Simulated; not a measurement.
# F4Ni2, PBE: a self-consistent calculation at fixed positions

Program: an electronic-structure code (development build), plane waves with its own PAW datasets. The cell matches entry 2100984 of the Crystallography Open Database, at 0.999 times its volume per atom.

## Input

Lengths are in Å, energies in eV and positions fractional. Keys for the starting density, mixing and convergence are left out.

```yaml
crystal:
  lattice:
    - [4.64810348, 0.0, 0.0]
    - [0.0, 4.64810348, 0.0]
    - [0.0, 0.0, 3.08254122]
  atoms:
    - { symbol: F, position: [0.30369, 0.30369, 0.0] }
    - { symbol: F, position: [0.19631, 0.80369, 0.5] }
    - { symbol: F, position: [0.69631, 0.69631, 0.0] }
    - { symbol: F, position: [0.80369, 0.19631, 0.5] }
    - { symbol: Ni, position: [0.0, 0.0, 0.0], spin: 2, spin_axis: [1.0, 0.0, 0.0] }
    - { symbol: Ni, position: [0.5, 0.5, 0.5], spin: 2, spin_axis: [-0.5, 0.86602, 0.0] }
kpoints:
  mp_grid: { grid: [4, 4, 6], shift: [0.5, 0.5, 0.5] }
magnetization:
  noncollinear: true
  spin_orbit: false
scf:
  occupations: { method: fermi_dirac, width: 0.0312 }
hamiltonian:
  pseudopotentials: { kind: paw }
  xc: pbe
basis:
  ecutwfc: 420
```

## Result

- Free energy: -14912.0360 eV per cell, -2485.3393 eV per atom (its zero depends on the PAW datasets)
- Energy extrapolated to zero smearing: -14912.0360 eV per cell
- Valence electrons: 64
- k-points at the start of the run: 9
- Spin: spinor wavefunctions
- Total spin moment of the cell: about (0.0, 0.0, 0.0) μB

Electrons near each atom are the smooth valence density's integral over a sphere (radii in Å: F 0.96, Ni 1.38). The spheres may overlap, only waves up to 11 Å⁻¹ are summed, and the values aren't ionic charges. The spin moments are the program's own, under a smooth weight round each atom that overlaps its neighbours', so an atom can show some of a neighbour's spin and they needn't add up to the total.

| Atom | Electrons | Spin moment (x, y, z), μB |
|---|---|---|
| F 1 | 6.72 | -0.08, 0.05, 0.00 |
| F 2 | 6.72 | 0.08, -0.05, 0.00 |
| F 3 | 6.72 | -0.08, 0.05, 0.00 |
| F 4 | 6.72 | 0.08, -0.05, 0.00 |
| Ni 5 | 17.64 | 1.38, -0.80, 0.00 |
| Ni 6 | 17.64 | -1.38, 0.80, 0.00 |

Long-wave Fourier components of the smooth valence density, as its integral over the cell times exp(-iG·r), in electrons:

| h k l | d, Å | Re | Im |
|---|---|---|---|
| 1 1 0 | 3.287 | 30.3 | 0.00 |
| 1 -1 0 | 3.287 | 30.3 | 0.00 |
| 0 1 1 | 2.569 | 18.3 | 0.00 |
| 0 1 -1 | 2.569 | 18.3 | 0.00 |
| 1 0 1 | 2.569 | 18.3 | 0.00 |
| 1 0 -1 | 2.569 | 18.3 | 0.00 |
| 0 2 0 | 2.324 | 9.12 | 0.00 |
| 2 0 0 | 2.324 | 9.12 | 0.00 |
| 1 1 1 | 2.248 | -15.9 | 0.00 |
| 1 1 -1 | 2.248 | -15.9 | 0.00 |
| 1 -1 1 | 2.248 | 15.9 | 0.00 |
| 1 -1 -1 | 2.248 | 15.9 | 0.00 |
| 1 2 0 | 2.079 | 9.78 | 0.00 |
| 1 -2 0 | 2.079 | -9.78 | 0.00 |

This state isn't known to be the ground state.
